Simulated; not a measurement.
# Y4Ge4Al4, a composed functional: a self-consistent calculation at fixed positions

Program: an electronic-structure code (development build), plane waves with its own PAW datasets. The cell is a slab in vacuum. It was generated, and needn't be a real material.

## Input

Lengths are in Å, energies in eV and positions fractional. Keys for the starting density, mixing and convergence are left out.

```yaml
crystal:
  lattice:
    - [4.089598, 0.0, 0.0]
    - [-0.026277, 5.819301, 0.0]
    - [0.0, 0.0, 19.716767]
  atoms:
    - { symbol: "Y", position: [0.438772, 0.295487, 0.075891] }
    - { symbol: "Y", position: [0.874425, 0.255021, 0.333351] }
    - { symbol: "Y", position: [0.939494, 0.723548, 0.140273] }
    - { symbol: "Y", position: [0.408174, 0.767147, 0.412874] }
    - { symbol: Ge, position: [0.901949, 0.233398, 0.182949] }
    - { symbol: Ge, position: [0.428945, 0.250425, 0.456855] }
    - { symbol: Ge, position: [0.452268, 0.749267, 0.037537] }
    - { symbol: Ge, position: [0.962108, 0.773558, 0.291318] }
    - { symbol: Al, position: [0.366918, 0.016927, 0.246885] }
    - { symbol: Al, position: [0.920955, 0.027182, 0.508461] }
    - { symbol: Al, position: [0.452634, 0.536433, 0.243043] }
    - { symbol: Al, position: [0.925717, 0.522529, 0.516418] }
kpoints:
  mp_grid: { grid: [5, 3, 1], shift: [0.0, 0.5, 0.0] }
magnetization:
  spin_polarized: false
scf:
  occupations: { method: fermi_dirac }
  lower_state_search: "off"
hamiltonian:
  pseudopotentials: { kind: paw }
  xc:
    exchange: { pbe: { weight: 1.0, kappa: 0.719, mu: 0.1308 } }
    correlation: lyp
basis:
  ecutwfc: 420
```

## Result

- Free energy: -34265.2482 eV per cell, -2855.4374 eV per atom (its zero depends on the PAW datasets)
- Energy extrapolated to zero smearing: -34265.1191 eV per cell
- Valence electrons: 112
- k-points at the start of the run: 8
- Spin: not polarised

Electrons near each atom are the smooth valence density's integral over a sphere (radii in Å: Y 1.40, Ge 1.40, Al 1.40). The spheres may overlap, only waves up to 11 Å⁻¹ are summed, and the values aren't ionic charges.

| Atom | Electrons |
|---|---|
| Y 1 | 8.85 |
| Y 2 | 8.93 |
| Y 3 | 8.95 |
| Y 4 | 8.85 |
| Ge 5 | 13.12 |
| Ge 6 | 13.00 |
| Ge 7 | 12.85 |
| Ge 8 | 13.22 |
| Al 9 | 2.23 |
| Al 10 | 1.94 |
| Al 11 | 2.13 |
| Al 12 | 1.80 |

Long-wave Fourier components of the smooth valence density, as its integral over the cell times exp(-iG·r), in electrons:

| h k l | d, Å | Re | Im |
|---|---|---|---|
| 0 0 1 | 19.717 | -1.49 | -66.4 |
| 0 0 2 | 9.858 | 6.20 | -4.06 |
| 0 0 3 | 6.572 | -3.84 | -21.8 |
| 0 1 0 | 5.819 | -0.16 | 0.52 |
| 0 1 1 | 5.581 | -3.54 | 10.2 |
| 0 1 -1 | 5.581 | -3.89 | 12.3 |
| 0 1 2 | 5.011 | -4.72 | 3.70 |
| 0 1 -2 | 5.011 | -1.28 | -4.23 |
| 0 0 4 | 4.929 | 4.91 | -2.96 |
| 0 1 3 | 4.357 | -1.11 | 24.9 |
| 0 1 -3 | 4.357 | 2.57 | 18.2 |
| 1 0 0 | 4.090 | -1.52 | 1.97 |
| 1 0 1 | 4.004 | 7.25 | -12.4 |
| 1 0 -1 | 4.004 | -9.09 | 17.2 |

This state isn't known to be the ground state.
